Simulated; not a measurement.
# CsF6Bi, PBE: a self-consistent calculation at fixed positions

Program: an electronic-structure code (development build), plane waves with its own PAW datasets. The cell matches entry 1527499 of the Crystallography Open Database, at 1.007 times its volume per atom.

## Input

Lengths are in Å, energies in eV and positions fractional. Keys for the starting density, mixing and convergence are left out.

```yaml
crystal:
  lattice:
    - [3.974219, 2.294513, 2.764413]
    - [-3.974219, 2.294513, 2.764413]
    - [0.0, -4.589035, 2.764413]
  atoms:
    - { symbol: Cs, position: [0.5, 0.5, 0.5] }
    - { symbol: F, position: [0.716, 0.789, 0.103] }
    - { symbol: F, position: [0.103, 0.716, 0.789] }
    - { symbol: F, position: [0.789, 0.103, 0.716] }
    - { symbol: F, position: [0.284, 0.211, 0.897] }
    - { symbol: F, position: [0.897, 0.284, 0.211] }
    - { symbol: F, position: [0.211, 0.897, 0.284] }
    - { symbol: Bi, position: [0.0, 0.0, 0.0] }
kpoints:
  mp_grid: { grid: [4, 4, 4], shift: [0.5, 0.5, 0.5] }
magnetization:
  spin_polarized: false
scf:
  occupations: { method: fermi_dirac }
  lower_state_search: "off"
hamiltonian:
  pseudopotentials: { kind: paw }
  xc: pbe
basis:
  ecutwfc: 420
```

## Result

- Free energy: -22918.2406 eV per cell, -2864.7801 eV per atom (its zero depends on the PAW datasets)
- Energy extrapolated to zero smearing: -22918.2406 eV per cell
- Valence electrons: 66
- k-points at the start of the run: 12
- Spin: not polarised

Electrons near each atom are the smooth valence density's integral over a sphere (radii in Å: Cs 1.40, F 0.96, Bi 1.40). The spheres may overlap, only waves up to 11 Å⁻¹ are summed, and the values aren't ionic charges.

| Atom | Electrons |
|---|---|
| Cs 1 | 6.69 |
| F 2 | 6.71 |
| F 3 | 6.71 |
| F 4 | 6.71 |
| F 5 | 6.71 |
| F 6 | 6.71 |
| F 7 | 6.71 |
| Bi 8 | 13.62 |

Long-wave Fourier components of the smooth valence density, as its integral over the cell times exp(-iG·r), in electrons:

| h k l | d, Å | Re | Im |
|---|---|---|---|
| 0 0 1 | 5.297 | 16.2 | 0.00 |
| 1 0 0 | 5.297 | 16.2 | 0.00 |
| 0 1 0 | 5.297 | 16.2 | 0.00 |
| 1 -1 0 | 3.974 | 11.2 | 0.00 |
| 0 1 -1 | 3.974 | 11.2 | 0.00 |
| 1 0 -1 | 3.974 | 11.2 | 0.00 |
| 1 0 1 | 3.552 | 15.3 | 0.00 |
| 0 1 1 | 3.552 | 15.3 | 0.00 |
| 1 1 0 | 3.552 | 15.3 | 0.00 |
| 1 -1 1 | 3.179 | 11.7 | 0.00 |
| 1 -1 -1 | 3.179 | 11.7 | 0.00 |
| 1 1 -1 | 3.179 | 11.7 | 0.00 |
| 1 1 1 | 2.764 | -19.7 | 0.00 |
| 0 0 2 | 2.648 | -6.41 | 0.00 |

This state isn't known to be the ground state.
